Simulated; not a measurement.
# Na4H4, r2SCAN: a self-consistent calculation at fixed positions

Program: an electronic-structure code (development build), plane waves with its own PAW datasets. The cell is a slab in vacuum. It was generated, and needn't be a real material.

## Input

Lengths are in Å, energies in eV and positions fractional. Keys for the starting density, mixing and convergence are left out.

```yaml
crystal:
  lattice:
    - [3.315938, 0.0, 0.0]
    - [0.163591, -3.390442, 0.0]
    - [0.0, 0.0, 24.40325308]
  atoms:
    - { symbol: Na, position: [0.835331, 0.243421, 0.35275442] }
    - { symbol: Na, position: [0.236502, 0.739984, 0.44538131] }
    - { symbol: Na, position: [0.786601, 0.331705, 0.55513924] }
    - { symbol: Na, position: [0.099343, 0.786482, 0.64233253] }
    - { symbol: H, position: [0.299183, 0.787032, 0.34831422] }
    - { symbol: H, position: [0.698812, 0.217718, 0.45886852] }
    - { symbol: H, position: [0.13269, 0.830858, 0.55324923] }
    - { symbol: H, position: [0.708291, 0.300102, 0.65168578] }
kpoints:
  mp_grid: { grid: [5, 5, 1], shift: [0.0, 0.5, 0.0] }
magnetization:
  spin_polarized: false
scf:
  occupations: { method: fermi_dirac }
  lower_state_search: "off"
hamiltonian:
  pseudopotentials: { kind: paw }
  xc: r2scan
efield:
  axis: 3
  dipole_correction: true
basis:
  ecutwfc: 500
```

## Result

- Free energy: -6019.5766 eV per cell, -752.4471 eV per atom (its zero depends on the PAW datasets)
- Energy extrapolated to zero smearing: -6019.5766 eV per cell
- Valence electrons: 40
- k-points at the start of the run: 13
- Spin: not polarised

Electrons near each atom are the smooth valence density's integral over a sphere (radii in Å: Na 1.40, H 0.66). The spheres may overlap, only waves up to 11 Å⁻¹ are summed, and the values aren't ionic charges.

| Atom | Electrons |
|---|---|
| Na 1 | 8.26 |
| Na 2 | 8.28 |
| Na 3 | 8.37 |
| Na 4 | 8.32 |
| H 5 | 0.63 |
| H 6 | 0.63 |
| H 7 | 0.66 |
| H 8 | 0.64 |

Long-wave Fourier components of the smooth valence density, as its integral over the cell times exp(-iG·r), in electrons:

| h k l | d, Å | Re | Im |
|---|---|---|---|
| 0 0 1 | 24.403 | -30.9 | -0.04 |
| 0 0 2 | 12.202 | 10.2 | -0.33 |
| 0 0 3 | 8.134 | 7.53 | 0.92 |
| 0 0 4 | 6.101 | -12.0 | -1.03 |
| 0 0 5 | 4.881 | 4.63 | 0.22 |
| 0 0 6 | 4.067 | 4.21 | 1.10 |
| 0 0 7 | 3.486 | -4.32 | -1.88 |
| 0 1 0 | 3.390 | -1.43 | 0.65 |
| 0 1 1 | 3.358 | -3.51 | -1.16 |
| 0 1 -1 | 3.358 | 7.30 | -0.48 |
| 1 0 0 | 3.312 | 11.1 | 1.94 |
| 1 0 1 | 3.282 | -5.41 | 1.12 |
| 1 0 -1 | 3.282 | -9.90 | -3.29 |
| 0 1 2 | 3.267 | 1.41 | 1.94 |

This state isn't known to be the ground state.
